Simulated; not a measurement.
# Pt3Gd3Os3, PBEsol: a self-consistent calculation at fixed positions

Program: an electronic-structure code (development build), plane waves with its own PAW datasets. The cell is disordered. It was generated, and needn't be a real material.

## Input

Lengths are in Å, energies in eV and positions fractional. Keys for the starting density, mixing and convergence are left out.

```yaml
crystal:
  lattice:
    - [5.485812, 0.580269, -0.109387]
    - [0.366696, 6.011482, -0.826223]
    - [0.158475, -0.458351, 5.963849]
  atoms:
    - { symbol: Pt, position: [0.765683, 0.661031, 0.636071] }
    - { symbol: Pt, position: [0.077839, 0.759824, 0.932935] }
    - { symbol: Gd, position: [0.799264, 0.238352, 0.786495] }
    - { symbol: Gd, position: [0.519886, 0.940632, 0.05331] }
    - { symbol: Gd, position: [0.288011, 0.393839, 0.554888] }
    - { symbol: Pt, position: [0.286205, 0.396038, 0.041367] }
    - { symbol: Os, position: [0.907184, 0.170256, 0.296838] }
    - { symbol: Os, position: [0.234183, 0.908472, 0.594957] }
    - { symbol: Os, position: [0.849812, 0.576625, 0.201618] }
kpoints:
  mp_grid: { grid: [4, 3, 3], shift: [0.5, 0.0, 0.0] }
magnetization:
  spin_polarized: false
scf:
  occupations: { method: fermi_dirac }
  lower_state_search: "off"
hamiltonian:
  pseudopotentials: { kind: paw }
  xc: pbesol
basis:
  ecutwfc: 420
```

## Result

- Free energy: -98565.0922 eV per cell, -10951.6769 eV per atom (its zero depends on the PAW datasets)
- Energy extrapolated to zero smearing: -98563.8944 eV per cell
- Valence electrons: 156
- k-points at the start of the run: 18
- Spin: not polarised

Electrons near each atom are the smooth valence density's integral over a sphere (radii in Å: Pt 1.40, Gd 1.40, Os 1.40). The spheres may overlap, only waves up to 11 Å⁻¹ are summed, and the values aren't ionic charges.

| Atom | Electrons |
|---|---|
| Pt 1 | 17.02 |
| Pt 2 | 17.24 |
| Gd 3 | 15.99 |
| Gd 4 | 15.97 |
| Gd 5 | 15.94 |
| Pt 6 | 17.03 |
| Os 7 | 14.57 |
| Os 8 | 14.53 |
| Os 9 | 14.77 |

Long-wave Fourier components of the smooth valence density, as its integral over the cell times exp(-iG·r), in electrons:

| h k l | d, Å | Re | Im |
|---|---|---|---|
| 0 1 0 | 5.857 | -10.5 | 2.02 |
| 0 0 1 | 5.847 | 11.5 | 10.8 |
| 1 0 0 | 5.437 | 18.1 | -0.44 |
| 0 1 -1 | 4.663 | 11.9 | 4.38 |
| 1 1 0 | 4.373 | -9.13 | 3.72 |
| 1 0 1 | 4.052 | 0.25 | -1.98 |
| 1 0 -1 | 3.914 | -6.33 | 0.62 |
| 0 1 1 | 3.758 | -3.66 | 6.06 |
| 1 1 -1 | 3.744 | -2.82 | 4.83 |
| 1 -1 0 | 3.685 | -5.21 | -2.74 |
| 1 -1 1 | 3.365 | -6.33 | 1.54 |
| 1 1 1 | 3.301 | -9.33 | 28.4 |
| 0 2 0 | 2.929 | -8.64 | 10.8 |
| 0 0 2 | 2.924 | 10.3 | -24.6 |

This state isn't known to be the ground state.
